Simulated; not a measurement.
# O8Li2Fe2P2, PBE: a self-consistent calculation at fixed positions

Program: an electronic-structure code (development build), plane waves with its own PAW datasets. The cell is strained, with displaced atoms. It was generated, and needn't be a real material.

## Input

Lengths are in Å, energies in eV and positions fractional. Keys for the starting density, mixing and convergence are left out.

```yaml
crystal:
  lattice:
    - [2.91433, 4.213384, -0.036828]
    - [2.884531, -4.193452, -0.055826]
    - [0.103311, -0.01417, -6.201493]
  atoms:
    - { symbol: O, position: [0.689551, 0.774467, 0.749386] }
    - { symbol: O, position: [0.316142, 0.234894, 0.243224] }
    - { symbol: O, position: [0.775203, 0.699655, 0.252743] }
    - { symbol: O, position: [0.25873, 0.312238, 0.749057] }
    - { symbol: Li, position: [0.659977, 0.312577, 0.753527] }
    - { symbol: Li, position: [0.325012, 0.667457, 0.250507] }
    - { symbol: Fe, position: [0.99844, 0.98723, 0.995159] }
    - { symbol: Fe, position: [0.010345, 0.992336, 0.509375] }
    - { symbol: P, position: [0.352248, 0.657144, 0.745657] }
    - { symbol: P, position: [0.640638, 0.369973, 0.251768] }
    - { symbol: O, position: [0.24282, 0.764319, 0.952868] }
    - { symbol: O, position: [0.741298, 0.2455, 0.440101] }
    - { symbol: O, position: [0.759212, 0.263912, 0.033469] }
    - { symbol: O, position: [0.238653, 0.737102, 0.546165] }
kpoints:
  mp_grid: { grid: [4, 4, 3], shift: [0.0, 0.0, 0.5] }
magnetization:
  spin_polarized: false
scf:
  occupations: { method: fermi_dirac }
  lower_state_search: "off"
hamiltonian:
  pseudopotentials: { kind: paw }
  xc: pbe
basis:
  ecutwfc: 420
```

## Result

- Free energy: -15423.7681 eV per cell, -1101.6977 eV per atom (its zero depends on the PAW datasets)
- Energy extrapolated to zero smearing: -15423.6145 eV per cell
- Valence electrons: 96
- k-points at the start of the run: 26
- Spin: not polarised

Electrons near each atom are the smooth valence density's integral over a sphere (radii in Å: O 0.95, Li 1.40, Fe 1.40, P 1.39). The spheres may overlap, only waves up to 11 Å⁻¹ are summed, and the values aren't ionic charges.

| Atom | Electrons |
|---|---|
| O 1 | 5.79 |
| O 2 | 5.84 |
| O 3 | 5.83 |
| O 4 | 5.76 |
| Li 5 | 3.36 |
| Li 6 | 3.15 |
| Fe 7 | 15.34 |
| Fe 8 | 15.25 |
| P 9 | 8.99 |
| P 10 | 9.20 |
| O 11 | 5.86 |
| O 12 | 5.92 |
| O 13 | 5.78 |
| O 14 | 5.96 |

Long-wave Fourier components of the smooth valence density, as its integral over the cell times exp(-iG·r), in electrons:

| h k l | d, Å | Re | Im |
|---|---|---|---|
| 0 0 1 | 6.199 | 0.32 | 1.32 |
| 1 0 0 | 4.788 | 18.3 | -0.84 |
| 0 1 0 | 4.756 | 18.8 | 1.88 |
| 1 -1 0 | 4.203 | 20.0 | -4.04 |
| 1 0 1 | 3.835 | 7.10 | 1.37 |
| 0 1 1 | 3.828 | -6.04 | 1.44 |
| 1 0 -1 | 3.745 | -6.16 | 0.66 |
| 0 1 -1 | 3.721 | 6.55 | -1.85 |
| 1 -1 -1 | 3.487 | 8.87 | -1.20 |
| 1 -1 1 | 3.471 | -9.01 | 0.54 |
| 0 0 2 | 3.099 | 13.1 | 0.41 |
| 1 1 0 | 2.898 | 29.3 | 2.90 |
| 1 1 1 | 2.659 | -0.51 | 0.76 |
| 0 1 2 | 2.632 | 26.2 | 1.28 |

This state isn't known to be the ground state.
